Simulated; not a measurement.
# Ge7Li8, PBE: a self-consistent calculation at fixed positions

Program: an electronic-structure code (development build), plane waves with its own PAW datasets. The cell is a crystal's, with a point defect. It was generated, and needn't be a real material.

## Input

Lengths are in Å, energies in eV and positions fractional. Keys for the starting density, mixing and convergence are left out.

```yaml
crystal:
  lattice:
    - [-0.170092, 0.062608, 5.598123]
    - [4.752825, -4.761226, 2.60265]
    - [4.899536, 4.737844, -2.889783]
  atoms:
    - { symbol: Ge, position: [0.549018, 0.140019, 0.071019] }
    - { symbol: Ge, position: [0.183289, 0.482508, 0.150867] }
    - { symbol: Ge, position: [0.174425, 0.35974, 0.438993] }
    - { symbol: Ge, position: [0.980407, 0.080875, 0.29602] }
    - { symbol: Ge, position: [0.445365, 0.856967, 0.931931] }
    - { symbol: Ge, position: [0.831364, 0.649355, 0.567374] }
    - { symbol: Ge, position: [0.027074, 0.941236, 0.673873] }
    - { symbol: Li, position: [0.901444, 0.221602, 0.93319] }
    - { symbol: Li, position: [0.653817, 0.509884, 0.183021] }
    - { symbol: Li, position: [0.672987, 0.305436, 0.490717] }
    - { symbol: Li, position: [0.544115, 0.974912, 0.347741] }
    - { symbol: Li, position: [0.032003, 0.790063, 0.062342] }
    - { symbol: Li, position: [0.334659, 0.474467, 0.840565] }
    - { symbol: Li, position: [0.284017, 0.702574, 0.436659] }
    - { symbol: Li, position: [0.492246, 0.119228, 0.68223] }
kpoints:
  mp_grid: { grid: [4, 3, 3], shift: [0.0, 0.0, 0.5] }
magnetization:
  spin_polarized: false
scf:
  occupations: { method: fermi_dirac }
  lower_state_search: "off"
hamiltonian:
  pseudopotentials: { kind: paw }
  xc: pbe
basis:
  ecutwfc: 420
```

## Result

- Free energy: -31703.9202 eV per cell, -2113.5947 eV per atom (its zero depends on the PAW datasets)
- Energy extrapolated to zero smearing: -31703.8543 eV per cell
- Valence electrons: 122
- k-points at the start of the run: 19
- Spin: not polarised

Electrons near each atom are the smooth valence density's integral over a sphere (radii in Å: Ge 1.40, Li 1.40). The spheres may overlap, only waves up to 11 Å⁻¹ are summed, and the values aren't ionic charges.

| Atom | Electrons |
|---|---|
| Ge 1 | 13.23 |
| Ge 2 | 13.02 |
| Ge 3 | 13.09 |
| Ge 4 | 13.11 |
| Ge 5 | 13.05 |
| Ge 6 | 12.81 |
| Ge 7 | 13.02 |
| Li 8 | 2.66 |
| Li 9 | 2.76 |
| Li 10 | 2.80 |
| Li 11 | 2.77 |
| Li 12 | 2.96 |
| Li 13 | 2.68 |
| Li 14 | 2.80 |
| Li 15 | 2.82 |

Long-wave Fourier components of the smooth valence density, as its integral over the cell times exp(-iG·r), in electrons:

| h k l | d, Å | Re | Im |
|---|---|---|---|
| 0 1 0 | 6.801 | 9.54 | -3.98 |
| 0 0 1 | 6.775 | -2.75 | -12.2 |
| 1 0 -1 | 4.966 | -22.2 | -1.56 |
| 1 0 0 | 4.872 | 12.6 | -10.9 |
| 0 1 1 | 4.820 | -10.7 | 8.70 |
| 0 1 -1 | 4.780 | 30.8 | -10.0 |
| 1 1 -1 | 4.780 | -6.62 | 0.85 |
| 1 1 0 | 4.714 | -9.72 | 11.9 |
| 1 -1 -1 | 3.523 | -47.2 | 3.57 |
| 1 -1 0 | 3.482 | 0.44 | 9.39 |
| 1 0 -2 | 3.481 | -26.9 | 10.4 |
| 1 1 -2 | 3.408 | -50.1 | -4.55 |
| 0 2 0 | 3.400 | 12.9 | -0.06 |
| 0 0 2 | 3.387 | 11.6 | -11.0 |

This state isn't known to be the ground state.
